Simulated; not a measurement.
# GeOs2Se4, PBEsol with spin-orbit coupling: a self-consistent calculation at fixed positions

Program: an electronic-structure code (development build), plane waves with its own PAW datasets. The cell is a known structure type with other elements put in, at an estimated volume. It was generated, and needn't be a real material.

## Input

Lengths are in Å, energies in eV and positions fractional. Keys for the starting density, mixing and convergence are left out.

```yaml
crystal:
  lattice:
    - [0.0, 3.668506, 0.0]
    - [6.315508, 0.0, 0.0]
    - [-2.944707, 1.834253, -5.446672]
  atoms:
    - { symbol: Ge, position: [0.0, 0.0, 0.0] }
    - { symbol: Os, position: [0.266, 0.712, 0.468], spin: 2, spin_axis: [-0.456, 0.28404, -0.84344] }
    - { symbol: Os, position: [0.734, 0.288, 0.532], spin: 2, spin_axis: [-0.456, 0.28404, -0.84344] }
    - { symbol: Se, position: [0.366, 0.981, 0.268] }
    - { symbol: Se, position: [0.634, 0.019, 0.732] }
    - { symbol: Se, position: [0.882, 0.455, 0.236] }
    - { symbol: Se, position: [0.118, 0.545, 0.764] }
kpoints:
  mp_grid: { grid: [5, 3, 4], shift: [0.0, 0.0, 0.5] }
magnetization:
  noncollinear: true
  spin_orbit: true
scf:
  occupations: { method: fermi_dirac }
hamiltonian:
  pseudopotentials: { kind: paw_fr }
  xc: pbesol
basis:
  ecutwfc: 420
```

## Result

- Free energy: -48508.9228 eV per cell, -6929.8461 eV per atom (its zero depends on the PAW datasets)
- Energy extrapolated to zero smearing: -48508.8656 eV per cell
- Valence electrons: 110
- k-points at the start of the run: 30
- Spin: spinor wavefunctions, with every site's spin moment under 0.01 μB

Electrons near each atom are the smooth valence density's integral over a sphere (radii in Å: Ge 1.40, Os 1.40, Se 1.40). The spheres may overlap, only waves up to 11 Å⁻¹ are summed, and the values aren't ionic charges.

| Atom | Electrons |
|---|---|
| Ge 1 | 13.22 |
| Os 2 | 15.02 |
| Os 3 | 15.02 |
| Se 4 | 15.28 |
| Se 5 | 15.28 |
| Se 6 | 15.37 |
| Se 7 | 15.37 |

Long-wave Fourier components of the smooth valence density, as its integral over the cell times exp(-iG·r), in electrons:

| h k l | d, Å | Re | Im |
|---|---|---|---|
| 0 1 0 | 5.556 | 6.79 | 0.00 |
| 0 0 1 | 5.447 | -14.6 | 0.00 |
| 0 1 -1 | 5.370 | 12.1 | 0.00 |
| 1 0 0 | 3.477 | 9.96 | 0.00 |
| 1 0 1 | 3.477 | 9.96 | 0.00 |
| 0 1 1 | 3.202 | 10.2 | 0.00 |
| 1 1 0 | 3.172 | 4.43 | 0.00 |
| 1 -1 1 | 3.172 | 4.43 | 0.00 |
| 0 2 -1 | 3.155 | 10.3 | 0.00 |
| 0 1 -2 | 3.095 | 14.0 | 0.00 |
| 0 2 0 | 2.778 | 31.8 | 0.00 |
| 1 1 1 | 2.764 | -40.3 | 0.00 |
| 1 -1 0 | 2.764 | -40.3 | 0.00 |
| 0 0 2 | 2.723 | -15.5 | 0.00 |

This state isn't known to be the ground state.
